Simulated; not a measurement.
# Si2Eu, r2SCAN: a self-consistent calculation at fixed positions

Program: an electronic-structure code (development build), plane waves with its own PAW datasets. The cell is a slab in vacuum. It was generated, and needn't be a real material.

## Input

Lengths are in Å, energies in eV and positions fractional. Keys for the starting density, mixing and convergence are left out.

```yaml
crystal:
  lattice:
    - [4.033712, 0.0, 0.0]
    - [2.019912, 3.488157, 0.0]
    - [0.0, 0.0, 19.22606082]
  atoms:
    - { symbol: Si, position: [0.311762, 0.324119, 0.44210825] }
    - { symbol: Si, position: [0.665974, 0.677956, 0.44741603] }
    - { symbol: Eu, position: [0.992306, 0.019532, 0.55789176] }
kpoints:
  mp_grid: { grid: [5, 5, 1], shift: [0.0, 0.5, 0.0] }
magnetization:
  spin_polarized: true
scf:
  occupations: { method: fermi_dirac }
hamiltonian:
  pseudopotentials: { kind: paw }
  xc: r2scan
efield:
  axis: 3
  dipole_correction: true
  amplitude: 0.27
basis:
  ecutwfc: 500
```

## Result

- Free energy: -10057.7017 eV per cell, -3352.5672 eV per atom (its zero depends on the PAW datasets)
- Energy extrapolated to zero smearing: -10057.6632 eV per cell
- Valence electrons: 25
- k-points at the start of the run: 13
- Spin: collinear
- Total spin moment of the cell: about 7.7 μB

Electrons near each atom are the smooth valence density's integral over a sphere (radii in Å: Si 1.40, Eu 1.40). The spheres may overlap, only waves up to 11 Å⁻¹ are summed, and the values aren't ionic charges. The spin moments are the program's own, from other spheres that don't overlap.

| Atom | Electrons | Spin moment, μB |
|---|---|---|
| Si 1 | 3.48 | 0.01 |
| Si 2 | 3.50 | 0.01 |
| Eu 3 | 14.83 | 6.94 |

Long-wave Fourier components of the smooth valence density, as its integral over the cell times exp(-iG·r), in electrons:

| h k l | d, Å | Re | Im |
|---|---|---|---|
| 0 0 1 | 19.226 | -22.9 | 3.23 |
| 0 0 2 | 9.613 | 17.3 | -5.93 |
| 0 0 3 | 6.409 | -9.88 | 7.74 |
| 0 0 4 | 4.806 | 2.58 | -8.45 |
| 0 0 5 | 3.845 | 3.27 | 7.99 |
| 1 1 0 | 3.493 | 8.94 | -0.94 |
| 1 0 0 | 3.491 | 9.49 | 0.43 |
| 0 1 0 | 3.488 | 9.40 | -1.32 |
| 1 1 1 | 3.437 | -8.01 | 5.29 |
| 1 1 -1 | 3.437 | -8.58 | -3.52 |
| 1 0 1 | 3.434 | -9.06 | 3.80 |
| 1 0 -1 | 3.434 | -8.54 | -4.64 |
| 0 1 1 | 3.432 | -8.29 | 5.42 |
| 0 1 -1 | 3.432 | -9.14 | -3.00 |

This state isn't known to be the ground state.
